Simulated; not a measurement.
# MgB4LaNi2, PBE: a self-consistent calculation at fixed positions

Program: an electronic-structure code (development build), plane waves with its own PAW datasets. The cell is a stack of two films. It was generated, and needn't be a real material.

## Input

Lengths are in Å, energies in eV and positions fractional. Keys for the starting density, mixing and convergence are left out.

```yaml
crystal:
  lattice:
    - [3.491121, -0.046112, -0.129592]
    - [0.049127, -3.537384, -0.040006]
    - [-0.349681, 0.101323, 9.006931]
  atoms:
    - { symbol: Mg, position: [0.775748, 0.118749, 0.133248] }
    - { symbol: B, position: [0.289608, 0.61017, 0.228364] }
    - { symbol: B, position: [0.278411, 0.608843, 0.042171] }
    - { symbol: La, position: [0.731992, 0.965755, 0.706131] }
    - { symbol: Ni, position: [0.739314, 0.467213, 0.398978] }
    - { symbol: Ni, position: [0.252552, 0.967087, 0.39715] }
    - { symbol: B, position: [0.222743, 0.436584, 0.858192] }
    - { symbol: B, position: [0.22248, 0.457137, 0.553236] }
kpoints:
  mp_grid: { grid: [5, 5, 2], shift: [0.0, 0.0, 0.0] }
magnetization:
  spin_polarized: false
scf:
  occupations: { method: fermi_dirac }
  lower_state_search: "off"
hamiltonian:
  pseudopotentials: { kind: paw }
  xc: pbe
basis:
  ecutwfc: 420
```

## Result

- Free energy: -20474.9451 eV per cell, -2559.3681 eV per atom (its zero depends on the PAW datasets)
- Energy extrapolated to zero smearing: -20474.8803 eV per cell
- Valence electrons: 69
- k-points at the start of the run: 26
- Spin: not polarised

Electrons near each atom are the smooth valence density's integral over a sphere (radii in Å: Mg 1.40, B 1.15, La 1.40, Ni 1.38). The spheres may overlap, only waves up to 11 Å⁻¹ are summed, and the values aren't ionic charges.

| Atom | Electrons |
|---|---|
| Mg 1 | 8.95 |
| B 2 | 2.90 |
| B 3 | 2.87 |
| La 4 | 8.33 |
| Ni 5 | 17.84 |
| Ni 6 | 17.92 |
| B 7 | 2.59 |
| B 8 | 2.62 |

Long-wave Fourier components of the smooth valence density, as its integral over the cell times exp(-iG·r), in electrons:

| h k l | d, Å | Re | Im |
|---|---|---|---|
| 0 0 1 | 8.986 | -22.0 | -18.9 |
| 0 0 2 | 4.493 | 3.42 | 17.5 |
| 0 1 0 | 3.536 | 4.69 | -2.98 |
| 1 0 0 | 3.483 | -0.70 | 5.79 |
| 1 0 -1 | 3.333 | 0.92 | 2.09 |
| 0 1 -1 | 3.314 | 4.25 | -2.63 |
| 0 1 1 | 3.267 | -1.15 | -2.44 |
| 1 0 1 | 3.168 | 2.27 | 2.36 |
| 0 0 3 | 2.995 | 5.01 | -30.3 |
| 1 0 -2 | 2.859 | -8.14 | -2.48 |
| 0 1 -2 | 2.808 | -0.99 | 5.92 |
| 0 1 2 | 2.751 | -7.69 | -6.61 |
| 1 0 2 | 2.657 | 7.90 | -5.25 |
| 1 1 0 | 2.514 | 10.5 | -14.5 |

This state isn't known to be the ground state.
